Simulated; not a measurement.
# Fe2Cr4S7Se, a composed functional: a self-consistent calculation at fixed positions

Program: an electronic-structure code (development build), plane waves with its own PAW datasets. The cell is a crystal's, with a point defect. It was generated, and needn't be a real material.

## Input

Lengths are in Å, energies in eV and positions fractional. Keys for the starting density, mixing and convergence are left out.

```yaml
crystal:
  lattice:
    - [-0.034539, 4.989086, 5.034272]
    - [4.949582, 0.038153, 4.961579]
    - [5.008693, 4.975504, -0.020957]
  atoms:
    - { symbol: Fe, position: [0.996919, 0.00631, 0.999373] }
    - { symbol: Fe, position: [0.255138, 0.251158, 0.248775] }
    - { symbol: Cr, position: [0.634201, 0.630686, 0.615252] }
    - { symbol: Cr, position: [0.138507, 0.616158, 0.621278] }
    - { symbol: Cr, position: [0.633622, 0.615629, 0.132855] }
    - { symbol: Cr, position: [0.628627, 0.121368, 0.626624] }
    - { symbol: S, position: [0.375708, 0.402506, 0.382943] }
    - { symbol: S, position: [0.406554, 0.868007, 0.86568] }
    - { symbol: S, position: [0.37639, 0.389931, 0.851355] }
    - { symbol: S, position: [0.862954, 0.404083, 0.862115] }
    - { symbol: S, position: [0.87278, 0.378706, 0.377502] }
    - { symbol: S, position: [0.861146, 0.882379, 0.871709] }
    - { symbol: Se, position: [0.380906, 0.860447, 0.372283] }
    - { symbol: S, position: [0.875929, 0.856965, 0.384558] }
kpoints:
  mp_grid: { grid: [3, 3, 3], shift: [0.0, 0.0, 0.0] }
magnetization:
  spin_polarized: false
scf:
  occupations: { method: tetrahedron }
  lower_state_search: "off"
hamiltonian:
  pseudopotentials: { kind: paw }
  xc: { exchange: r2scan, correlation: pbesol }
total_charge: 2
basis:
  ecutwfc: 500
```

## Result

- Free energy: -34389.9221 eV per cell, -2456.4230 eV per atom (its zero depends on the PAW datasets)
- Valence electrons: 144
- k-points at the start of the run: 14
- Spin: not polarised

Electrons near each atom are the smooth valence density's integral over a sphere (radii in Å: Fe 1.40, Cr 1.40, S 1.32, Se 1.40). The spheres may overlap, only waves up to 11 Å⁻¹ are summed, and the values aren't ionic charges.

| Atom | Electrons |
|---|---|
| Fe 1 | 15.61 |
| Fe 2 | 15.70 |
| Cr 3 | 13.28 |
| Cr 4 | 13.33 |
| Cr 5 | 13.28 |
| Cr 6 | 13.15 |
| S 7 | 5.43 |
| S 8 | 5.34 |
| S 9 | 5.37 |
| S 10 | 5.40 |
| S 11 | 5.38 |
| S 12 | 5.37 |
| Se 13 | 15.27 |
| S 14 | 5.38 |

Long-wave Fourier components of the smooth valence density, as its integral over the cell times exp(-iG·r), in electrons:

| h k l | d, Å | Re | Im |
|---|---|---|---|
| 1 0 0 | 5.807 | -11.3 | -1.22 |
| 0 0 1 | 5.786 | -11.9 | -3.44 |
| 1 1 1 | 5.754 | -11.5 | 1.75 |
| 0 1 0 | 5.696 | 0.29 | 11.4 |
| 1 1 0 | 5.008 | -0.58 | -8.96 |
| 0 1 1 | 4.996 | 3.28 | -9.75 |
| 1 0 1 | 4.963 | 0.64 | 9.80 |
| 1 0 -1 | 3.570 | 33.5 | 0.40 |
| 2 1 1 | 3.544 | 33.5 | 2.02 |
| 1 1 2 | 3.530 | 33.4 | 1.26 |
| 1 -1 0 | 3.512 | 16.1 | 3.26 |
| 0 1 -1 | 3.507 | 16.1 | -3.33 |
| 1 2 1 | 3.504 | 16.2 | 0.15 |
| 2 1 0 | 3.039 | 21.0 | 27.9 |

This state isn't known to be the ground state.
